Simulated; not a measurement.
# CaO6B2Tl, r2SCAN: a self-consistent calculation at fixed positions

Program: an electronic-structure code (development build), plane waves with its own PAW datasets. The cell is a known structure type with other elements put in, at an estimated volume. It was generated, and needn't be a real material.

## Input

Lengths are in Å, energies in eV and positions fractional. Keys for the starting density, mixing and convergence are left out.

```yaml
crystal:
  lattice:
    - [2.426607, 4.203005, 0.0]
    - [-2.426607, 4.203005, 0.0]
    - [-2.426607, 1.400998, 5.490025]
  atoms:
    - { symbol: Ca, position: [0.0, 0.0, 0.0] }
    - { symbol: O, position: [0.46, 0.213, 0.738] }
    - { symbol: O, position: [0.327, 0.722, 0.738] }
    - { symbol: O, position: [0.951, 0.589, 0.738] }
    - { symbol: O, position: [0.54, 0.787, 0.262] }
    - { symbol: O, position: [0.673, 0.278, 0.262] }
    - { symbol: O, position: [0.049, 0.411, 0.262] }
    - { symbol: B, position: [0.262, 0.476, 0.786] }
    - { symbol: B, position: [0.738, 0.524, 0.214] }
    - { symbol: Tl, position: [0.5, 0.0, 0.5] }
kpoints:
  mp_grid: { grid: [5, 5, 4], shift: [0.0, 0.0, 0.5] }
magnetization:
  spin_polarized: false
scf:
  occupations: { method: fermi_dirac }
  lower_state_search: "off"
hamiltonian:
  pseudopotentials: { kind: paw }
  xc: r2scan
basis:
  ecutwfc: 500
```

## Result

- Free energy: -17006.1856 eV per cell, -1700.6186 eV per atom (its zero depends on the PAW datasets)
- Energy extrapolated to zero smearing: -17006.1002 eV per cell
- Valence electrons: 65
- k-points at the start of the run: 50
- Spin: not polarised

Electrons near each atom are the smooth valence density's integral over a sphere (radii in Å: Ca 1.40, O 0.95, B 1.15, Tl 1.40). The spheres may overlap, only waves up to 11 Å⁻¹ are summed, and the values aren't ionic charges.

| Atom | Electrons |
|---|---|
| Ca 1 | 8.31 |
| O 2 | 5.97 |
| O 3 | 5.97 |
| O 4 | 5.97 |
| O 5 | 5.97 |
| O 6 | 5.97 |
| O 7 | 5.97 |
| B 8 | 6.30 |
| B 9 | 6.30 |
| Tl 10 | 11.80 |

Long-wave Fourier components of the smooth valence density, as its integral over the cell times exp(-iG·r), in electrons:

| h k l | d, Å | Re | Im |
|---|---|---|---|
| 0 0 1 | 5.490 | -3.98 | 0.00 |
| 1 0 0 | 4.072 | -7.23 | 0.00 |
| 1 1 0 | 4.072 | -7.23 | 0.00 |
| 0 1 1 | 4.072 | -7.23 | 0.00 |
| 1 0 -1 | 3.744 | 3.70 | 0.00 |
| 1 1 1 | 3.744 | 3.70 | 0.00 |
| 0 1 0 | 3.744 | 3.70 | 0.00 |
| 0 1 2 | 2.941 | 22.2 | 0.00 |
| 1 0 1 | 2.941 | 22.2 | 0.00 |
| 1 1 -1 | 2.941 | 22.2 | 0.00 |
| 0 0 2 | 2.745 | -15.9 | 0.00 |
| 1 0 -2 | 2.593 | 3.40 | 0.00 |
| 0 1 -1 | 2.593 | 3.40 | 0.00 |
| 1 1 2 | 2.593 | 3.40 | 0.00 |

This state isn't known to be the ground state.
